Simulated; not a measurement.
# ZnI2, PBE: a self-consistent calculation at fixed positions

Program: an electronic-structure code (development build), plane waves with its own PAW datasets. The cell is strained, with displaced atoms. It was generated, and needn't be a real material.

## Input

Lengths are in Å, energies in eV and positions fractional. Keys for the starting density, mixing and convergence are left out.

```yaml
crystal:
  lattice:
    - [4.207202, -0.009652, -0.051653]
    - [-2.11196, 3.632773, -0.046471]
    - [-2.193488, 1.073369, 7.227232]
  atoms:
    - { symbol: Zn, position: [0.975886, 0.05518, 0.017079] }
    - { symbol: I, position: [0.198311, 0.633, 0.815302] }
    - { symbol: I, position: [0.685977, 0.24391, 0.244584] }
kpoints:
  mp_grid: { grid: [5, 5, 3], shift: [0.5, 0.5, 0.5] }
magnetization:
  spin_polarized: false
scf:
  occupations: { method: fermi_dirac }
  lower_state_search: "off"
hamiltonian:
  pseudopotentials: { kind: paw }
  xc: pbe
basis:
  ecutwfc: 420
```

## Result

- Free energy: -18345.9772 eV per cell, -6115.3257 eV per atom (its zero depends on the PAW datasets)
- Energy extrapolated to zero smearing: -18345.9772 eV per cell
- Valence electrons: 46
- k-points at the start of the run: 38
- Spin: not polarised

Electrons near each atom are the smooth valence density's integral over a sphere (radii in Å: Zn 1.40, I 1.40). The spheres may overlap, only waves up to 11 Å⁻¹ are summed, and the values aren't ionic charges.

| Atom | Electrons |
|---|---|
| Zn 1 | 11.12 |
| I 2 | 15.15 |
| I 3 | 15.08 |

Long-wave Fourier components of the smooth valence density, as the integral over the cell of the density times exp(-iG·r), in electrons:

| h k l | d, Å | Re | Im |
|---|---|---|---|
| 0 0 1 | 7.220 | 17.6 | -2.48 |
| 0 0 2 | 3.610 | -10.6 | 5.76 |
| 0 1 0 | 3.599 | 1.18 | -6.10 |
| 1 -1 -1 | 3.597 | 11.3 | 5.80 |
| 1 0 0 | 3.557 | 8.13 | 1.06 |
| 1 0 -1 | 3.485 | -10.4 | -9.46 |
| 1 -1 0 | 3.455 | -13.0 | 4.81 |
| 0 1 1 | 3.398 | -13.8 | -8.36 |
| 0 1 -1 | 3.069 | 22.8 | 7.40 |
| 1 -1 -2 | 3.027 | 25.4 | 12.5 |
| 1 0 1 | 2.960 | 27.3 | 3.73 |
| 1 0 -2 | 2.840 | 1.92 | -2.28 |
| 1 -1 1 | 2.788 | -3.25 | 5.38 |
| 0 1 2 | 2.728 | 4.88 | -4.28 |

This state isn't known to be the ground state.
